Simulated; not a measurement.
# PbO3ZrSe, r2SCAN: a self-consistent calculation at fixed positions

Program: an electronic-structure code (development build), plane waves with its own PAW datasets. The cell is a crystal's, with a point defect. It was generated, and needn't be a real material.

## Input

Lengths are in Å, energies in eV and positions fractional. Keys for the starting density, mixing and convergence are left out.

```yaml
crystal:
  lattice:
    - [3.209972, 3.229309, -0.114984]
    - [3.220302, -3.239626, 0.030084]
    - [0.059589, 0.101698, -4.591775]
  atoms:
    - { symbol: Pb, position: [0.993582, 0.021452, 0.014552] }
    - { symbol: O, position: [0.508305, 0.051327, 0.535716] }
    - { symbol: O, position: [0.952981, 0.49202, 0.47536] }
    - { symbol: O, position: [0.486363, 0.531702, 0.020759] }
    - { symbol: Zr, position: [0.446101, 0.500417, 0.528368] }
    - { symbol: Se, position: [0.488732, 0.138756, 0.888111] }
kpoints:
  mp_grid: { grid: [4, 4, 4], shift: [0.5, 0.0, 0.0] }
magnetization:
  spin_polarized: false
scf:
  occupations: { method: fermi_dirac }
  lower_state_search: "off"
hamiltonian:
  pseudopotentials: { kind: paw }
  xc: r2scan
basis:
  ecutwfc: 500
```

## Result

- Free energy: -23295.8400 eV per cell, -3882.6400 eV per atom (its zero depends on the PAW datasets)
- Energy extrapolated to zero smearing: -23295.8078 eV per cell
- Valence electrons: 60
- k-points at the start of the run: 32
- Spin: not polarised

Electrons near each atom are the smooth valence density's integral over a sphere (radii in Å: Pb 1.40, O 0.95, Zr 1.40, Se 1.40). The spheres may overlap, only waves up to 11 Å⁻¹ are summed, and the values aren't ionic charges.

| Atom | Electrons |
|---|---|
| Pb 1 | 12.17 |
| O 2 | 5.91 |
| O 3 | 5.56 |
| O 4 | 5.71 |
| Zr 5 | 10.07 |
| Se 6 | 16.73 |

Long-wave Fourier components of the smooth valence density, as its integral over the cell times exp(-iG·r), in electrons:

| h k l | d, Å | Re | Im |
|---|---|---|---|
| 0 0 1 | 4.587 | 6.92 | 8.68 |
| 0 1 0 | 4.567 | 4.70 | -12.4 |
| 1 0 0 | 4.549 | -16.1 | -1.85 |
| 1 0 1 | 3.314 | 1.83 | -10.6 |
| 0 1 -1 | 3.258 | 9.43 | -10.1 |
| 1 -1 0 | 3.232 | 2.65 | -6.78 |
| 0 1 1 | 3.216 | 21.6 | 0.07 |
| 1 1 0 | 3.214 | 1.85 | 9.05 |
| 1 0 -1 | 3.152 | -0.57 | 9.80 |
| 1 -1 1 | 2.699 | 14.5 | -7.76 |
| 1 1 1 | 2.666 | 2.46 | -2.40 |
| 1 1 -1 | 2.600 | 13.5 | 7.53 |
| 1 -1 -1 | 2.588 | 3.52 | 0.72 |
| 0 0 2 | 2.294 | 20.8 | 5.07 |

This state isn't known to be the ground state.
